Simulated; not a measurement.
# Ru, a composed functional: a self-consistent calculation at fixed positions

Program: an electronic-structure code (development build), plane waves with its own PAW datasets. The cell is a known structure type with other elements put in, at an estimated volume. It was generated, and needn't be a real material.

## Input

Lengths are in Å, energies in eV and positions fractional. Keys for the starting density, mixing and convergence are left out.

```yaml
crystal:
  lattice:
    - [0.0, 1.958721, 1.958721]
    - [1.958721, 0.0, 1.958721]
    - [1.958721, 1.958721, 0.0]
  atoms:
    - { symbol: Ru, position: [0.0, 0.0, 0.0] }
kpoints:
  mp_grid: { grid: [8, 8, 8], shift: [0.0, 0.0, 0.0] }
magnetization:
  spin_polarized: false
scf:
  occupations: { method: fermi_dirac }
  lower_state_search: "off"
hamiltonian:
  pseudopotentials: { kind: paw }
  xc: { exchange: { pbe: 0.71, b88: 0.29 }, correlation: pbesol }
basis:
  ecutwfc: 420
```

## Result

- Free energy: -5891.5608 eV per cell, -5891.5608 eV per atom (its zero depends on the PAW datasets)
- Energy extrapolated to zero smearing: -5891.5430 eV per cell
- Valence electrons: 16
- k-points at the start of the run: 29
- Spin: not polarised

Electrons near each atom are the smooth valence density's integral over a sphere (radii in Å: Ru 1.40). The spheres may overlap, only waves up to 11 Å⁻¹ are summed, and the values aren't ionic charges.

| Atom | Electrons |
|---|---|
| Ru 1 | 15.14 |

Long-wave Fourier components of the smooth valence density, as its integral over the cell times exp(-iG·r), in electrons:

| h k l | d, Å | Re | Im |
|---|---|---|---|
| 0 1 0 | 2.262 | 6.92 | 0.00 |
| 1 0 0 | 2.262 | 6.92 | 0.00 |
| 1 1 1 | 2.262 | 6.92 | 0.00 |
| 0 0 1 | 2.262 | 6.92 | 0.00 |
| 0 1 1 | 1.959 | 5.54 | 0.00 |
| 1 0 1 | 1.959 | 5.54 | 0.00 |
| 1 1 0 | 1.959 | 5.54 | 0.00 |
| 1 1 2 | 1.385 | 2.47 | 0.00 |
| 1 -1 0 | 1.385 | 2.47 | 0.00 |
| 0 1 -1 | 1.385 | 2.47 | 0.00 |
| 1 0 -1 | 1.385 | 2.47 | 0.00 |
| 1 2 1 | 1.385 | 2.47 | 0.00 |
| 2 1 1 | 1.385 | 2.47 | 0.00 |
| 1 -1 1 | 1.181 | 1.30 | 0.00 |

This state isn't known to be the ground state.
